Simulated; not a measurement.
# Sr2PMnHg6, PBE: a self-consistent calculation at fixed positions

Program: an electronic-structure code (development build), plane waves with its own PAW datasets. The cell is a known structure type with other elements put in, then strained and with its atoms displaced. It was generated, and needn't be a real material.

## Input

Lengths are in Å, energies in eV and positions fractional. Keys for the starting density, mixing and convergence are left out.

```yaml
crystal:
  lattice:
    - [-0.002464, 6.654494, 0.004226]
    - [6.720997, -0.002464, -0.013543]
    - [3.369118, 3.322941, -4.861436]
  atoms:
    - { symbol: Sr, position: [0.264399, 0.76564, 0.477599] }
    - { symbol: Sr, position: [0.763675, 0.257367, 0.48417] }
    - { symbol: P, position: [0.992011, 0.999834, 0.001464] }
    - { symbol: Mn, position: [0.491295, 0.492822, 0.014011] }
    - { symbol: Hg, position: [0.76974, 0.766707, 0.469153] }
    - { symbol: Hg, position: [0.23492, 0.227208, 0.541423] }
    - { symbol: Hg, position: [0.258513, 0.269729, 0.95263] }
    - { symbol: Hg, position: [0.27801, 0.79426, 0.944446] }
    - { symbol: Hg, position: [0.789343, 0.781563, 0.956482] }
    - { symbol: Hg, position: [0.775711, 0.260496, 0.958954] }
kpoints:
  mp_grid: { grid: [4, 3, 4], shift: [0.0, 0.0, 0.5] }
magnetization:
  spin_polarized: false
scf:
  occupations: { method: fermi_dirac }
  lower_state_search: "off"
hamiltonian:
  pseudopotentials: { kind: paw }
  xc: pbe
basis:
  ecutwfc: 420
```

## Result

- Free energy: -94620.2357 eV per cell, -9462.0236 eV per atom (its zero depends on the PAW datasets)
- Energy extrapolated to zero smearing: -94620.0917 eV per cell
- Valence electrons: 160
- k-points at the start of the run: 24
- Spin: not polarised

Electrons near each atom are the smooth valence density's integral over a sphere (radii in Å: Sr 1.40, P 1.39, Mn 1.40, Hg 1.40). The spheres may overlap, only waves up to 11 Å⁻¹ are summed, and the values aren't ionic charges.

| Atom | Electrons |
|---|---|
| Sr 1 | 8.05 |
| Sr 2 | 8.06 |
| P 3 | 6.06 |
| Mn 4 | 14.83 |
| Hg 5 | 18.83 |
| Hg 6 | 18.93 |
| Hg 7 | 18.88 |
| Hg 8 | 18.86 |
| Hg 9 | 18.93 |
| Hg 10 | 18.91 |

Long-wave Fourier components of the smooth valence density, as its integral over the cell times exp(-iG·r), in electrons:

| h k l | d, Å | Re | Im |
|---|---|---|---|
| 0 1 1 | 5.537 | -2.56 | 0.98 |
| 0 1 0 | 5.516 | -0.26 | -1.39 |
| 1 0 0 | 5.493 | -3.00 | -1.07 |
| 1 0 1 | 5.487 | -1.01 | 1.08 |
| 0 0 1 | 4.857 | 33.3 | 17.3 |
| 1 -1 0 | 4.731 | 35.1 | -0.35 |
| 1 1 1 | 4.727 | 35.2 | -0.47 |
| 1 -1 -1 | 3.395 | -2.83 | 0.53 |
| 1 1 2 | 3.391 | -2.57 | 1.94 |
| 1 1 0 | 3.384 | -3.15 | -1.30 |
| 1 -1 1 | 3.382 | -2.47 | 1.84 |
| 0 2 1 | 3.361 | -3.05 | 1.98 |
| 2 0 1 | 3.327 | -3.06 | -0.51 |
| 0 1 2 | 2.922 | -14.7 | 2.38 |

This state isn't known to be the ground state.
